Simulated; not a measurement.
# H2Er, r2SCAN +U with spin-orbit coupling: a self-consistent calculation at fixed positions

Program: an electronic-structure code (development build), plane waves with its own PAW datasets. The cell is a crystal's, with a point defect. It was generated, and needn't be a real material.

## Input

Lengths are in Å, energies in eV and positions fractional. Keys for the starting density, mixing and convergence are left out.

```yaml
crystal:
  lattice:
    - [0.012405, 2.635598, 2.639821]
    - [2.651864, 0.001595, 2.650631]
    - [2.652152, 2.646696, 0.001307]
  atoms:
    - { symbol: H, position: [0.988756, 0.956988, 0.062653] }
    - { symbol: Er, position: [0.28465, 0.231744, 0.255052], spin: 3, spin_axis: [0.00333, 0.70654, 0.70767] }
    - { symbol: H, position: [0.715916, 0.792956, 0.740185] }
kpoints:
  mp_grid: { grid: [6, 6, 6], shift: [0.0, 0.0, 0.5] }
magnetization:
  noncollinear: true
  spin_orbit: true
scf:
  occupations: { method: fermi_dirac }
hamiltonian:
  pseudopotentials: { kind: paw_fr }
  xc: r2scan
  hubbard:
    sites: [{ species: Er, l: f, u: 5.97, j: 0.63 }]
    projectors: all-electron-ortho-atomic
basis:
  ecutwfc: 500
```

## Result

- Free energy: -12111.5561 eV per cell, -4037.1854 eV per atom (its zero depends on the PAW datasets)
- Energy extrapolated to zero smearing: -12111.5438 eV per cell
- Valence electrons: 24
- k-points at the start of the run: 216
- Spin: spinor wavefunctions
- Total spin moment of the cell: about (0.0, 2.6, 2.6) μB

Electrons near each atom are the smooth valence density's integral over a sphere (radii in Å: H 0.66, Er 1.40). The spheres may overlap, only waves up to 11 Å⁻¹ are summed, and the values aren't ionic charges. The spin moments are the program's own, under a smooth weight round each atom that overlaps its neighbours', so an atom can show some of a neighbour's spin and they needn't add up to the total.

| Atom | Electrons | Spin moment (x, y, z), μB |
|---|---|---|
| H 1 | 0.69 | 0.00, 0.13, 0.13 |
| Er 2 | 19.72 | 0.01, 2.18, 2.18 |
| H 3 | 0.60 | 0.00, 0.08, 0.08 |

Eigenvalues of the Hubbard occupation matrices (spin and orbital together):

- Er 2 4f: 0.00 0.00 0.01 1.00 1.00 1.00 1.00 1.00 1.00 1.00 1.00 1.00 1.00 1.00

Long-wave Fourier components of the smooth valence density, as its integral over the cell times exp(-iG·r), in electrons:

| h k l | d, Å | Re | Im |
|---|---|---|---|
| 1 1 1 | 3.058 | 2.70 | 13.6 |
| 0 0 1 | 3.056 | 0.18 | -14.1 |
| 0 1 0 | 3.056 | 2.58 | -13.5 |
| 1 0 0 | 3.039 | -2.57 | -13.3 |
| 0 1 1 | 2.646 | -13.0 | -1.03 |
| 1 1 0 | 2.644 | -13.0 | 1.62 |
| 1 0 1 | 2.640 | -12.6 | 2.82 |
| 1 2 1 | 1.875 | 10.2 | -0.19 |
| 1 1 2 | 1.873 | 10.0 | -1.72 |
| 0 1 -1 | 1.872 | 9.97 | 1.51 |
| 1 0 -1 | 1.866 | 9.94 | -1.43 |
| 2 1 1 | 1.865 | 9.55 | -3.09 |
| 1 -1 0 | 1.864 | 9.55 | -2.92 |
| 1 2 2 | 1.599 | -0.03 | -7.18 |

This state isn't known to be the ground state. An open f shell has many self-consistent states, and a run often ends in a higher one.
